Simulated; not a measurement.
# Cr2Fe4O8, PBE +U: a self-consistent calculation at fixed positions

Program: an electronic-structure code (development build), plane waves with its own PAW datasets. The cell is a known structure type with other elements put in, at an estimated volume. It was generated, and needn't be a real material.

## Input

Lengths are in Å, energies in eV and positions fractional. Keys for the starting density, mixing and convergence are left out.

```yaml
crystal:
  lattice:
    - [0.0, 4.03613927, 4.03613927]
    - [4.03613927, 0.0, 4.03613927]
    - [4.03613927, 4.03613927, 0.0]
  atoms:
    - { symbol: Cr, position: [0.0, 0.0, 0.0], spin: 3.0 }
    - { symbol: Cr, position: [0.25, 0.25, 0.25], spin: 3.0 }
    - { symbol: Fe, position: [0.625, 0.625, 0.625], spin: 4.0 }
    - { symbol: Fe, position: [0.125, 0.625, 0.625], spin: -4.0 }
    - { symbol: Fe, position: [0.625, 0.625, 0.125], spin: -4.0 }
    - { symbol: Fe, position: [0.625, 0.125, 0.625], spin: -4.0 }
    - { symbol: O, position: [0.385, 0.385, 0.385] }
    - { symbol: O, position: [0.405, 0.865, 0.865] }
    - { symbol: O, position: [0.385, 0.385, 0.845] }
    - { symbol: O, position: [0.865, 0.405, 0.865] }
    - { symbol: O, position: [0.845, 0.385, 0.385] }
    - { symbol: O, position: [0.865, 0.865, 0.865] }
    - { symbol: O, position: [0.385, 0.845, 0.385] }
    - { symbol: O, position: [0.865, 0.865, 0.405] }
kpoints:
  mp_grid: { grid: [4, 4, 4], shift: [0.0, 0.0, 0.0] }
magnetization:
  spin_polarized: true
scf:
  occupations: { method: fermi_dirac }
hamiltonian:
  pseudopotentials: { kind: paw }
  xc: pbe
  hubbard:
    projectors: all-electron-ortho-atomic
    sites:
      - { species: Cr, l: d, u_eff: 4.63 }
      - { species: Fe, l: d, u_eff: 5.91 }
basis:
  ecutwfc: 420
```

## Result

- Free energy: -29197.1675 eV per cell, -2085.5120 eV per atom (its zero depends on the PAW datasets)
- Energy extrapolated to zero smearing: -29197.1314 eV per cell
- Valence electrons: 140
- k-points at the start of the run: 36 (the crystal's symmetry wasn't imposed)
- Spin: collinear
- Total spin moment of the cell: about -4.0 μB

Electrons near each atom are the smooth valence density's integral over a sphere (radii in Å: Cr 1.40, Fe 1.40, O 0.95). The spheres may overlap, only waves up to 11 Å⁻¹ are summed, and the values aren't ionic charges. The spin moments are the program's own, from other spheres that don't overlap.

| Atom | Electrons | Spin moment, μB |
|---|---|---|
| Cr 1 | 14.18 | 2.63 |
| Cr 2 | 14.19 | 2.63 |
| Fe 3 | 16.71 | 3.09 |
| Fe 4 | 16.52 | -3.83 |
| Fe 5 | 16.52 | -3.83 |
| Fe 6 | 16.53 | -3.83 |
| O 7 | 5.90 | -0.25 |
| O 8 | 5.88 | -0.19 |
| O 9 | 5.88 | -0.20 |
| O 10 | 5.89 | -0.16 |
| O 11 | 5.88 | -0.18 |
| O 12 | 5.90 | -0.25 |
| O 13 | 5.89 | -0.16 |
| O 14 | 5.88 | -0.18 |

Long-wave Fourier components of the smooth valence density, as its integral over the cell times exp(-iG·r), in electrons:

| h k l | d, Å | Re | Im |
|---|---|---|---|
| 0 0 1 | 4.660 | -10.4 | 10.4 |
| 0 1 0 | 4.660 | -10.5 | 10.5 |
| 1 0 0 | 4.660 | -10.4 | 10.4 |
| 1 1 1 | 4.660 | -10.3 | -10.3 |
| 0 1 1 | 4.036 | 0.00 | -0.15 |
| 1 0 1 | 4.036 | 0.00 | -0.22 |
| 1 1 0 | 4.036 | 0.00 | -0.15 |
| 0 1 -1 | 2.854 | 18.8 | 0.04 |
| 1 0 -1 | 2.854 | 18.8 | 0.09 |
| 1 1 2 | 2.854 | 18.5 | -0.04 |
| 1 2 1 | 2.854 | 18.4 | 0.00 |
| 1 -1 0 | 2.854 | 18.8 | 0.04 |
| 2 1 1 | 2.854 | 18.5 | 0.04 |
| 0 1 2 | 2.434 | 21.4 | 21.3 |

This state isn't known to be the ground state.
